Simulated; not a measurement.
# RbLuO2, PBE: a self-consistent calculation at fixed positions

Program: an electronic-structure code (development build), plane waves with its own PAW datasets. The cell is strained, with displaced atoms. It was generated, and needn't be a real material.

## Input

Lengths are in Å, energies in eV and positions fractional. Keys for the starting density, mixing and convergence are left out.

```yaml
crystal:
  lattice:
    - [3.485377, -0.0357, 0.009462]
    - [-1.773606, 2.992021, -0.009294]
    - [0.038376, -1.99267, 6.633521]
  atoms:
    - { symbol: Rb, position: [0.03738, 0.006529, 0.998996] }
    - { symbol: Lu, position: [0.490642, 0.008729, 0.492899] }
    - { symbol: O, position: [0.248368, 0.468916, 0.674065] }
    - { symbol: O, position: [0.775668, 0.578079, 0.328418] }
kpoints:
  mp_grid: { grid: [6, 6, 3], shift: [0.0, 0.0, 0.5] }
magnetization:
  spin_polarized: false
scf:
  occupations: { method: fermi_dirac }
  lower_state_search: "off"
hamiltonian:
  pseudopotentials: { kind: paw }
  xc: pbe
basis:
  ecutwfc: 420
```

## Result

- Free energy: -19140.2380 eV per cell, -4785.0595 eV per atom (its zero depends on the PAW datasets)
- Energy extrapolated to zero smearing: -19140.2380 eV per cell
- Valence electrons: 46
- k-points at the start of the run: 56
- Spin: not polarised

Electrons near each atom are the smooth valence density's integral over a sphere (radii in Å: Rb 1.40, Lu 1.40, O 0.95). The spheres may overlap, only waves up to 11 Å⁻¹ are summed, and the values aren't ionic charges.

| Atom | Electrons |
|---|---|
| Rb 1 | 7.52 |
| Lu 2 | 23.00 |
| O 3 | 5.64 |
| O 4 | 5.67 |

Long-wave Fourier components of the smooth valence density, as its integral over the cell times exp(-iG·r), in electrons:

| h k l | d, Å | Re | Im |
|---|---|---|---|
| 0 0 1 | 6.630 | -20.7 | -0.90 |
| 0 0 2 | 3.315 | 17.2 | 1.76 |
| 1 -1 0 | 2.997 | -10.6 | -2.59 |
| 1 0 0 | 2.948 | -12.2 | -2.01 |
| 0 1 -1 | 2.942 | -11.6 | 1.31 |
| 1 -1 1 | 2.907 | 11.9 | 1.35 |
| 1 0 -1 | 2.852 | 12.3 | -0.14 |
| 0 1 0 | 2.847 | 12.3 | 0.15 |
| 1 -1 -1 | 2.583 | 25.0 | 0.90 |
| 1 0 1 | 2.560 | 25.5 | 0.28 |
| 0 1 -2 | 2.555 | 25.2 | -3.28 |
| 1 -1 2 | 2.420 | -6.78 | -3.27 |
| 1 0 -2 | 2.381 | -6.23 | -0.60 |
| 0 1 1 | 2.378 | -6.48 | -0.80 |

This state isn't known to be the ground state.
